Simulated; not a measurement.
# Li4Zn3P4, PBE: a self-consistent calculation at fixed positions

Program: an electronic-structure code (development build), plane waves with its own PAW datasets. The cell is a crystal's, with a point defect. It was generated, and needn't be a real material.

## Input

Lengths are in Å, energies in eV and positions fractional. Keys for the starting density, mixing and convergence are left out.

```yaml
crystal:
  lattice:
    - [-2.847502, 2.972869, 5.830141]
    - [3.000667, -2.960059, 5.900318]
    - [2.984982, 3.027361, 0.041494]
  atoms:
    - { symbol: Li, position: [0.378633, 0.366062, 0.480128] }
    - { symbol: Li, position: [0.381167, 0.88518, 0.022197] }
    - { symbol: Li, position: [0.849108, 0.410686, 0.985638] }
    - { symbol: Li, position: [0.881407, 0.861915, 0.484861] }
    - { symbol: Zn, position: [0.126039, 0.135949, 0.514619] }
    - { symbol: Zn, position: [0.099152, 0.631678, 0.978304] }
    - { symbol: Zn, position: [0.652502, 0.611464, 0.515676] }
    - { symbol: P, position: [0.023207, 0.01507, 0.043872] }
    - { symbol: P, position: [0.996002, 0.50112, 0.540582] }
    - { symbol: P, position: [0.490736, 0.001489, 0.513614] }
    - { symbol: P, position: [0.517441, 0.50401, 0.997173] }
kpoints:
  mp_grid: { grid: [3, 3, 4], shift: [0.0, 0.5, 0.5] }
magnetization:
  spin_polarized: false
scf:
  occupations: { method: cold, width: 0.2236 }
  lower_state_search: "off"
hamiltonian:
  pseudopotentials: { kind: paw }
  xc: pbe
basis:
  ecutwfc: 420
```

## Result

- Free energy: -13801.5618 eV per cell, -1254.6874 eV per atom (its zero depends on the PAW datasets)
- Energy extrapolated to zero smearing: -13801.5529 eV per cell
- Valence electrons: 68
- k-points at the start of the run: 18
- Spin: not polarised

Electrons near each atom are the smooth valence density's integral over a sphere (radii in Å: Li 1.40, Zn 1.40, P 1.39). The spheres may overlap, only waves up to 11 Å⁻¹ are summed, and the values aren't ionic charges.

| Atom | Electrons |
|---|---|
| Li 1 | 2.71 |
| Li 2 | 2.93 |
| Li 3 | 3.08 |
| Li 4 | 2.72 |
| Zn 5 | 11.31 |
| Zn 6 | 11.16 |
| Zn 7 | 11.33 |
| P 8 | 4.39 |
| P 9 | 4.66 |
| P 10 | 4.30 |
| P 11 | 4.38 |

Long-wave Fourier components of the smooth valence density, as its integral over the cell times exp(-iG·r), in electrons:

| h k l | d, Å | Re | Im |
|---|---|---|---|
| 0 1 0 | 6.846 | -8.88 | 6.95 |
| 1 0 0 | 6.737 | 9.82 | -5.18 |
| 1 1 0 | 5.864 | -3.71 | -12.4 |
| 0 0 1 | 4.250 | -9.69 | 2.86 |
| 1 -1 0 | 4.165 | 9.58 | -5.94 |
| 1 0 1 | 3.633 | 5.84 | -4.79 |
| 0 1 -1 | 3.611 | -4.79 | 10.3 |
| 0 1 1 | 3.611 | -6.12 | 5.22 |
| 1 2 0 | 3.562 | -6.62 | -6.36 |
| 1 0 -1 | 3.558 | 5.64 | -7.06 |
| 2 1 0 | 3.516 | 5.45 | 6.84 |
| 1 1 1 | 3.474 | 10.2 | 16.6 |
| 0 2 0 | 3.423 | 9.30 | -19.7 |
| 1 1 -1 | 3.409 | 8.39 | 19.8 |

This state isn't known to be the ground state.
